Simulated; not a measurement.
# H4S2Cu, r2SCAN: a self-consistent calculation at fixed positions

Program: an electronic-structure code (development build), plane waves with its own PAW datasets. The cell is a known structure type with other elements put in, at an estimated volume. It was generated, and needn't be a real material.

## Input

Lengths are in Å, energies in eV and positions fractional. Keys for the starting density, mixing and convergence are left out.

```yaml
crystal:
  lattice:
    - [0.0, 3.57761268, 0.0]
    - [3.57761268, 0.0, 0.0]
    - [1.78880634, 1.78880634, -5.49107866]
  atoms:
    - { symbol: H, position: [0.0, 0.5, 0.0] }
    - { symbol: H, position: [0.5, 0.0, 0.0] }
    - { symbol: S, position: [0.3569, 0.3569, 0.2862] }
    - { symbol: S, position: [0.6431, 0.6431, 0.7138] }
    - { symbol: Cu, position: [0.0, 0.0, 0.0] }
    - { symbol: H, position: [0.1523, 0.1523, 0.6954] }
    - { symbol: H, position: [0.8477, 0.8477, 0.3046] }
kpoints:
  mp_grid: { grid: [5, 5, 4], shift: [0.5, 0.5, 0.5] }
magnetization:
  spin_polarized: true
scf:
  occupations: { method: fermi_dirac }
hamiltonian:
  pseudopotentials: { kind: paw }
  xc: r2scan
basis:
  ecutwfc: 500
```

## Result

- Free energy: -8499.0838 eV per cell, -1214.1548 eV per atom (its zero depends on the PAW datasets)
- Energy extrapolated to zero smearing: -8499.0461 eV per cell
- Valence electrons: 35
- k-points at the start of the run: 30
- Spin: collinear, with every site's spin moment under 0.01 μB

Electrons near each atom are the smooth valence density's integral over a sphere (radii in Å: H 0.66, S 1.32, Cu 1.40). The spheres may overlap, only waves up to 11 Å⁻¹ are summed, and the values aren't ionic charges.

| Atom | Electrons |
|---|---|
| H 1 | 0.56 |
| H 2 | 0.56 |
| S 3 | 4.93 |
| S 4 | 4.93 |
| Cu 5 | 18.73 |
| H 6 | 0.53 |
| H 7 | 0.53 |

Long-wave Fourier components of the smooth valence density, as its integral over the cell times exp(-iG·r), in electrons:

| h k l | d, Å | Re | Im |
|---|---|---|---|
| 0 0 1 | 5.491 | 16.3 | 0.00 |
| 0 1 0 | 3.402 | 12.2 | 0.00 |
| 0 1 1 | 3.402 | 12.2 | 0.00 |
| 1 0 0 | 3.402 | 12.2 | 0.00 |
| 1 0 1 | 3.402 | 12.2 | 0.00 |
| 0 0 2 | 2.745 | 10.2 | 0.00 |
| 0 1 2 | 2.559 | 15.6 | 0.00 |
| 0 1 -1 | 2.559 | 15.6 | 0.00 |
| 1 0 2 | 2.559 | 15.6 | 0.00 |
| 1 0 -1 | 2.559 | 15.6 | 0.00 |
| 1 1 1 | 2.530 | 16.8 | 0.00 |
| 1 -1 0 | 2.530 | 16.8 | 0.00 |
| 1 1 0 | 2.298 | 10.8 | 0.00 |
| 1 1 2 | 2.298 | 10.8 | 0.00 |

This state isn't known to be the ground state.
